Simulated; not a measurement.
# Pr2Ge3Zn6, a composed functional: a self-consistent calculation at fixed positions

Program: an electronic-structure code (development build), plane waves with its own PAW datasets. The cell is strained, with displaced atoms. It was generated, and needn't be a real material.

## Input

Lengths are in Å, energies in eV and positions fractional. Keys for the starting density, mixing and convergence are left out.

```yaml
crystal:
  lattice:
    - [7.520217, -0.042281, -0.010036]
    - [-3.796725, 6.631571, 0.112183]
    - [-0.005374, 0.066257, 4.138433]
  atoms:
    - { symbol: Pr, position: [0.345802, 0.668082, 0.981633] }
    - { symbol: Pr, position: [0.665978, 0.343756, 0.003198] }
    - { symbol: Ge, position: [0.385151, 0.993886, 0.464852] }
    - { symbol: Ge, position: [0.635849, 0.618593, 0.490157] }
    - { symbol: Ge, position: [0.996197, 0.384343, 0.526718] }
    - { symbol: Zn, position: [0.707015, 0.994151, 0.481094] }
    - { symbol: Zn, position: [0.313968, 0.29077, 0.48882] }
    - { symbol: Zn, position: [0.98842, 0.693616, 0.508418] }
    - { symbol: Zn, position: [0.195757, 0.015257, 0.005838] }
    - { symbol: Zn, position: [0.821289, 0.832257, 0.997425] }
    - { symbol: Zn, position: [0.968894, 0.222908, 0.996852] }
kpoints:
  mp_grid: { grid: [3, 3, 4], shift: [0.0, 0.0, 0.5] }
magnetization:
  spin_polarized: false
scf:
  occupations: { method: fermi_dirac }
  lower_state_search: "off"
hamiltonian:
  pseudopotentials: { kind: paw }
  xc: { exchange: { pbe: 0.1, b88: 0.9 }, correlation: pbe }
basis:
  ecutwfc: 420
```

## Result

- Free energy: -46794.2256 eV per cell, -4254.0205 eV per atom (its zero depends on the PAW datasets)
- Energy extrapolated to zero smearing: -46793.7501 eV per cell
- Valence electrons: 140
- k-points at the start of the run: 18
- Spin: not polarised

Electrons near each atom are the smooth valence density's integral over a sphere (radii in Å: Pr 1.40, Ge 1.40, Zn 1.40). The spheres may overlap, only waves up to 11 Å⁻¹ are summed, and the values aren't ionic charges.

| Atom | Electrons |
|---|---|
| Pr 1 | 10.45 |
| Pr 2 | 10.51 |
| Ge 3 | 13.15 |
| Ge 4 | 13.22 |
| Ge 5 | 13.25 |
| Zn 6 | 11.33 |
| Zn 7 | 11.29 |
| Zn 8 | 11.36 |
| Zn 9 | 11.38 |
| Zn 10 | 11.43 |
| Zn 11 | 11.57 |

Long-wave Fourier components of the smooth valence density, as the integral over the cell of the density times exp(-iG·r), in electrons:

| h k l | d, Å | Re | Im |
|---|---|---|---|
| 0 1 0 | 6.608 | 5.29 | -1.18 |
| 1 -1 0 | 6.567 | 4.34 | -0.89 |
| 1 0 0 | 6.505 | 6.36 | 4.87 |
| 0 0 1 | 4.137 | -17.3 | -1.84 |
| 1 -2 0 | 3.819 | -11.0 | -13.8 |
| 1 1 0 | 3.783 | -15.3 | -13.8 |
| 2 -1 0 | 3.760 | -18.7 | 15.5 |
| 0 1 1 | 3.558 | 9.60 | -7.27 |
| 1 -1 -1 | 3.529 | 10.5 | 4.62 |
| 1 0 1 | 3.513 | 9.51 | 4.05 |
| 1 -1 1 | 3.472 | 5.37 | 2.58 |
| 1 0 -1 | 3.469 | 10.3 | -5.38 |
| 0 1 -1 | 3.457 | 9.87 | 2.35 |
| 0 2 0 | 3.304 | -3.26 | 3.40 |

This state isn't known to be the ground state. Spin polarisation was switched off, and a magnetic state may lie much lower.
